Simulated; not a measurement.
# Hg3Na2, PBE: a self-consistent calculation at fixed positions

Program: an electronic-structure code (development build), plane waves with its own PAW datasets. The cell is a crystal's, with a point defect. It was generated, and needn't be a real material.

## Input

Lengths are in Å, energies in eV and positions fractional. Keys for the starting density, mixing and convergence are left out.

```yaml
crystal:
  lattice:
    - [2.553229, 4.489916, -0.006054]
    - [-2.681539, 4.563996, -0.073625]
    - [0.086809, -0.0591, 6.313281]
  atoms:
    - { symbol: Hg, position: [0.317732, 0.351627, 0.73644] }
    - { symbol: Hg, position: [0.693444, 0.658294, 0.239671] }
    - { symbol: Hg, position: [0.681543, 0.637479, 0.740909] }
    - { symbol: Na, position: [0.990192, 0.006927, 0.0] }
    - { symbol: Na, position: [0.937273, 0.044479, 0.519657] }
kpoints:
  mp_grid: { grid: [4, 4, 3], shift: [0.0, 0.5, 0.5] }
magnetization:
  spin_polarized: false
scf:
  occupations: { method: fermi_dirac }
  lower_state_search: "off"
hamiltonian:
  pseudopotentials: { kind: paw }
  xc: pbe
basis:
  ecutwfc: 420
```

## Result

- Free energy: -44413.8263 eV per cell, -8882.7653 eV per atom (its zero depends on the PAW datasets)
- Energy extrapolated to zero smearing: -44413.7866 eV per cell
- Valence electrons: 78
- k-points at the start of the run: 24
- Spin: not polarised

Electrons near each atom are the smooth valence density's integral over a sphere (radii in Å: Hg 1.40, Na 1.40). The spheres may overlap, only waves up to 11 Å⁻¹ are summed, and the values aren't ionic charges.

| Atom | Electrons |
|---|---|
| Hg 1 | 18.56 |
| Hg 2 | 18.49 |
| Hg 3 | 18.57 |
| Na 4 | 8.23 |
| Na 5 | 8.26 |

Long-wave Fourier components of the smooth valence density, as its integral over the cell times exp(-iG·r), in electrons:

| h k l | d, Å | Re | Im |
|---|---|---|---|
| 0 0 1 | 6.311 | -1.32 | 18.8 |
| 0 1 0 | 4.585 | -14.0 | 10.4 |
| 1 1 0 | 4.525 | -9.04 | -12.4 |
| 1 0 0 | 4.476 | -4.34 | 18.3 |
| 0 1 -1 | 3.767 | -12.0 | 12.2 |
| 1 1 -1 | 3.708 | 11.7 | 1.78 |
| 1 0 1 | 3.675 | 14.3 | -7.14 |
| 0 1 1 | 3.654 | 13.9 | -6.38 |
| 1 1 1 | 3.647 | -10.6 | -5.26 |
| 1 0 -1 | 3.627 | -12.0 | 5.02 |
| 0 0 2 | 3.155 | -25.4 | -7.06 |
| 1 2 0 | 2.646 | 45.2 | -0.35 |
| 0 1 -2 | 2.639 | 31.6 | -12.0 |
| 1 -1 0 | 2.616 | 43.1 | 1.45 |

This state isn't known to be the ground state.
